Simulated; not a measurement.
# Y3Ho, PBE: a self-consistent calculation at fixed positions

Program: an electronic-structure code (development build), plane waves with its own PAW datasets. The cell is a known structure type with other elements put in, then strained and with its atoms displaced. It was generated, and needn't be a real material.

## Input

Lengths are in Å, energies in eV and positions fractional. Keys for the starting density, mixing and convergence are left out.

```yaml
crystal:
  lattice:
    - [0.000432, 4.215343, 4.214981]
    - [4.215317, 0.000522, 4.21489]
    - [4.214323, 4.214258, 0.001516]
  atoms:
    - { symbol: "Y", position: [0.217313, 0.247244, 0.309556] }
    - { symbol: "Y", position: [0.70397, 0.769134, 0.731873] }
    - { symbol: "Y", position: [0.476063, 0.492845, 0.49132] }
    - { symbol: Ho, position: [0.025797, 0.965882, 0.956898] }
kpoints:
  mp_grid: { grid: [4, 4, 4], shift: [0.0, 0.0, 0.0] }
magnetization:
  spin_polarized: false
scf:
  occupations: { method: fermi_dirac, width: 0.0159 }
  lower_state_search: "off"
hamiltonian:
  pseudopotentials: { kind: paw }
  xc: pbe
basis:
  ecutwfc: 420
```

## Result

- Free energy: -22861.7108 eV per cell, -5715.4277 eV per atom (its zero depends on the PAW datasets)
- Energy extrapolated to zero smearing: -22861.6933 eV per cell
- Valence electrons: 54
- k-points at the start of the run: 36
- Spin: not polarised

Electrons near each atom are the smooth valence density's integral over a sphere (radii in Å: Y 1.40, Ho 1.40). The spheres may overlap, only waves up to 11 Å⁻¹ are summed, and the values aren't ionic charges.

| Atom | Electrons |
|---|---|
| Y 1 | 8.80 |
| Y 2 | 8.77 |
| Y 3 | 8.77 |
| Ho 4 | 18.91 |

Long-wave Fourier components of the smooth valence density, as its integral over the cell times exp(-iG·r), in electrons:

| h k l | d, Å | Re | Im |
|---|---|---|---|
| 1 1 1 | 4.867 | 12.2 | 3.77 |
| 1 0 0 | 4.867 | 8.58 | -4.20 |
| 0 1 0 | 4.867 | 10.1 | 3.26 |
| 0 0 1 | 4.865 | 4.92 | 4.73 |
| 0 1 1 | 4.215 | 7.69 | 10.9 |
| 1 0 1 | 4.215 | 9.61 | 1.64 |
| 1 1 0 | 4.214 | 9.30 | -0.57 |
| 2 1 1 | 2.981 | 27.4 | 7.17 |
| 1 2 1 | 2.981 | 26.6 | 8.57 |
| 1 -1 0 | 2.980 | 27.3 | -1.46 |
| 1 1 2 | 2.980 | 25.2 | 8.53 |
| 1 0 -1 | 2.979 | 26.7 | -1.48 |
| 0 1 -1 | 2.979 | 28.3 | -0.07 |
| 2 2 1 | 2.542 | 5.85 | 2.21 |

This state isn't known to be the ground state.
